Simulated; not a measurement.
# Sb4Se6, PBEsol: a self-consistent calculation at fixed positions

Program: an electronic-structure code (development build), plane waves with its own PAW datasets. The cell is a known structure type with other elements put in, at an estimated volume. It was generated, and needn't be a real material.

## Input

Lengths are in Å, energies in eV and positions fractional. Keys for the starting density, mixing and convergence are left out.

```yaml
crystal:
  lattice:
    - [0.0, 3.901685, 0.0]
    - [6.992697, -1.950842, 0.0]
    - [0.848768, 0.0, -9.70146]
  atoms:
    - { symbol: Sb, position: [0.205, 0.41, 0.855] }
    - { symbol: Sb, position: [0.795, 0.59, 0.145] }
    - { symbol: Sb, position: [0.615, 0.23, 0.555] }
    - { symbol: Sb, position: [0.385, 0.77, 0.445] }
    - { symbol: Se, position: [0.032, 0.064, 0.718] }
    - { symbol: Se, position: [0.968, 0.936, 0.282] }
    - { symbol: Se, position: [0.78, 0.56, 0.663] }
    - { symbol: Se, position: [0.22, 0.44, 0.337] }
    - { symbol: Se, position: [0.375, 0.75, 0.966] }
    - { symbol: Se, position: [0.625, 0.25, 0.034] }
kpoints:
  mp_grid: { grid: [5, 3, 2], shift: [0.5, 0.0, 0.0] }
magnetization:
  spin_polarized: false
scf:
  occupations: { method: fermi_dirac }
  lower_state_search: "off"
hamiltonian:
  pseudopotentials: { kind: paw }
  xc: pbesol
basis:
  ecutwfc: 420
```

## Result

- Free energy: -58179.8282 eV per cell, -5817.9828 eV per atom (its zero depends on the PAW datasets)
- Energy extrapolated to zero smearing: -58179.8242 eV per cell
- Valence electrons: 156
- k-points at the start of the run: 16
- Spin: not polarised

Electrons near each atom are the smooth valence density's integral over a sphere (radii in Å: Sb 1.40, Se 1.40). The spheres may overlap, only waves up to 11 Å⁻¹ are summed, and the values aren't ionic charges.

| Atom | Electrons |
|---|---|
| Sb 1 | 12.99 |
| Sb 2 | 12.99 |
| Sb 3 | 12.98 |
| Sb 4 | 12.98 |
| Se 5 | 14.91 |
| Se 6 | 14.91 |
| Se 7 | 14.99 |
| Se 8 | 14.99 |
| Se 9 | 14.93 |
| Se 10 | 14.93 |

Long-wave Fourier components of the smooth valence density, as its integral over the cell times exp(-iG·r), in electrons:

| h k l | d, Å | Re | Im |
|---|---|---|---|
| 0 0 1 | 9.701 | -1.26 | 0.00 |
| 0 1 0 | 6.966 | -19.3 | 0.00 |
| 0 1 1 | 5.908 | 7.58 | 0.00 |
| 0 1 -1 | 5.438 | -21.9 | 0.00 |
| 0 0 2 | 4.851 | -0.41 | 0.00 |
| 0 1 2 | 4.154 | -12.6 | 0.00 |
| 0 1 -2 | 3.827 | 4.34 | 0.00 |
| 1 0 0 | 3.757 | 1.62 | 0.00 |
| 1 -1 0 | 3.757 | 1.62 | 0.00 |
| 1 0 1 | 3.532 | -7.19 | 0.00 |
| 1 -1 -1 | 3.532 | -7.19 | 0.00 |
| 0 2 0 | 3.483 | -0.67 | 0.00 |
| 1 0 -1 | 3.476 | -4.98 | 0.00 |
| 1 -1 1 | 3.476 | -4.98 | 0.00 |

This state isn't known to be the ground state.
